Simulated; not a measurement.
# Ir2Mg2, a composed functional: a self-consistent calculation at fixed positions

Program: an electronic-structure code (development build), plane waves with its own PAW datasets. The cell is disordered. It was generated, and needn't be a real material.

## Input

Lengths are in Å, energies in eV and positions fractional. Keys for the starting density, mixing and convergence are left out.

```yaml
crystal:
  lattice:
    - [4.013487, -0.575551, -1.068689]
    - [-0.744107, 4.240285, 0.040273]
    - [0.812125, -0.426862, 3.556484]
  atoms:
    - { symbol: Ir, position: [0.729856, 0.738141, 0.742243] }
    - { symbol: Ir, position: [0.152342, 0.289072, 0.677822] }
    - { symbol: Mg, position: [0.747677, 0.332036, 0.174331] }
    - { symbol: Mg, position: [0.321889, 0.770902, 0.237799] }
kpoints:
  mp_grid: { grid: [5, 5, 5], shift: [0.0, 0.0, 0.0] }
magnetization:
  spin_polarized: false
scf:
  occupations: { method: fermi_dirac, width: 0.0393 }
  lower_state_search: "off"
hamiltonian:
  pseudopotentials: { kind: paw }
  xc: { exchange: { slater: 0.36, rpw86: 0.64 }, correlation: lda }
basis:
  ecutwfc: 420
```

## Result

- Free energy: -27747.6730 eV per cell, -6936.9182 eV per atom (its zero depends on the PAW datasets)
- Energy extrapolated to zero smearing: -27747.6641 eV per cell
- Valence electrons: 54
- k-points at the start of the run: 63
- Spin: not polarised

Electrons near each atom are the smooth valence density's integral over a sphere (radii in Å: Ir 1.40, Mg 1.40). The spheres may overlap, only waves up to 11 Å⁻¹ are summed, and the values aren't ionic charges.

| Atom | Electrons |
|---|---|
| Ir 1 | 16.20 |
| Ir 2 | 16.13 |
| Mg 3 | 9.59 |
| Mg 4 | 9.45 |

Long-wave Fourier components of the smooth valence density, as its integral over the cell times exp(-iG·r), in electrons:

| h k l | d, Å | Re | Im |
|---|---|---|---|
| 0 1 0 | 4.052 | -6.98 | 1.33 |
| 1 0 0 | 3.987 | 1.99 | 3.00 |
| 0 0 1 | 3.627 | -1.56 | 7.68 |
| 1 -1 0 | 3.419 | 4.87 | 7.74 |
| 0 1 -1 | 2.941 | -0.75 | 2.07 |
| 1 0 -1 | 2.776 | -0.13 | -1.09 |
| 1 0 1 | 2.598 | -4.56 | 11.5 |
| 1 -1 1 | 2.587 | -13.0 | 20.5 |
| 0 1 1 | 2.514 | -0.13 | 0.63 |
| 1 1 0 | 2.484 | -4.32 | -11.3 |
| 1 -1 -1 | 2.399 | 0.89 | -26.7 |
| 1 1 -1 | 2.195 | 8.32 | 21.5 |
| 1 -2 0 | 2.085 | 0.60 | -0.58 |
| 2 -1 0 | 2.058 | 12.0 | 4.52 |

This state isn't known to be the ground state.
